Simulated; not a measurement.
# Nb2O6Li2, a composed functional: a self-consistent calculation at fixed positions

Program: an electronic-structure code (development build), plane waves with its own PAW datasets. The cell is strained, with displaced atoms. It was generated, and needn't be a real material.

## Input

Lengths are in Å, energies in eV and positions fractional. Keys for the starting density, mixing and convergence are left out.

```yaml
crystal:
  lattice:
    - [2.818781, 4.64161, 0.039657]
    - [-2.547748, 4.485129, -0.01126]
    - [-0.044635, -3.027528, 4.472895]
  atoms:
    - { symbol: Nb, position: [0.970932, 0.964192, 0.907487] }
    - { symbol: Nb, position: [0.46196, 0.472794, 0.401632] }
    - { symbol: O, position: [0.850637, 0.594372, 0.706884] }
    - { symbol: O, position: [0.236026, 0.860141, 0.710654] }
    - { symbol: O, position: [0.618176, 0.233429, 0.701984] }
    - { symbol: O, position: [0.748974, 0.09823, 0.202718] }
    - { symbol: O, position: [0.113901, 0.351461, 0.207746] }
    - { symbol: O, position: [0.355611, 0.747664, 0.210978] }
    - { symbol: Li, position: [0.691094, 0.683714, 0.076718] }
    - { symbol: Li, position: [0.193907, 0.184112, 0.566983] }
kpoints:
  mp_grid: { grid: [4, 4, 4], shift: [0.5, 0.0, 0.5] }
magnetization:
  spin_polarized: false
scf:
  occupations: { method: fermi_dirac }
  lower_state_search: "off"
hamiltonian:
  pseudopotentials: { kind: paw }
  xc: { exchange: r2scan, correlation: pbesol }
basis:
  ecutwfc: 500
```

## Result

- Free energy: -12984.3324 eV per cell, -1298.4332 eV per atom (its zero depends on the PAW datasets)
- Energy extrapolated to zero smearing: -12984.3324 eV per cell
- Valence electrons: 68
- k-points at the start of the run: 32
- Spin: not polarised

Electrons near each atom are the smooth valence density's integral over a sphere (radii in Å: Nb 1.40, O 0.95, Li 1.40). The spheres may overlap, only waves up to 11 Å⁻¹ are summed, and the values aren't ionic charges.

| Atom | Electrons |
|---|---|
| Nb 1 | 11.83 |
| Nb 2 | 11.82 |
| O 3 | 5.79 |
| O 4 | 5.80 |
| O 5 | 5.80 |
| O 6 | 5.77 |
| O 7 | 5.81 |
| O 8 | 5.84 |
| Li 9 | 3.05 |
| Li 10 | 3.05 |

Long-wave Fourier components of the smooth valence density, as its integral over the cell times exp(-iG·r), in electrons:

| h k l | d, Å | Re | Im |
|---|---|---|---|
| 1 0 0 | 4.501 | 0.49 | -0.23 |
| 0 0 1 | 4.482 | 0.06 | -0.39 |
| 1 1 -1 | 4.309 | -0.45 | -0.04 |
| 0 1 0 | 4.255 | 0.56 | 0.18 |
| 1 0 -1 | 3.839 | 17.1 | -3.67 |
| 1 1 0 | 3.782 | 16.3 | 3.01 |
| 0 1 -1 | 3.766 | 15.7 | -3.15 |
| 1 0 1 | 2.769 | 4.99 | 10.5 |
| 2 1 -1 | 2.712 | 2.75 | -0.25 |
| 1 1 -2 | 2.698 | 5.02 | -9.22 |
| 1 -1 0 | 2.679 | 3.28 | 0.28 |
| 0 1 1 | 2.677 | 5.71 | 9.91 |
| 1 2 -1 | 2.579 | 3.52 | -0.24 |
| 2 1 0 | 2.336 | -16.2 | -4.69 |

This state isn't known to be the ground state.
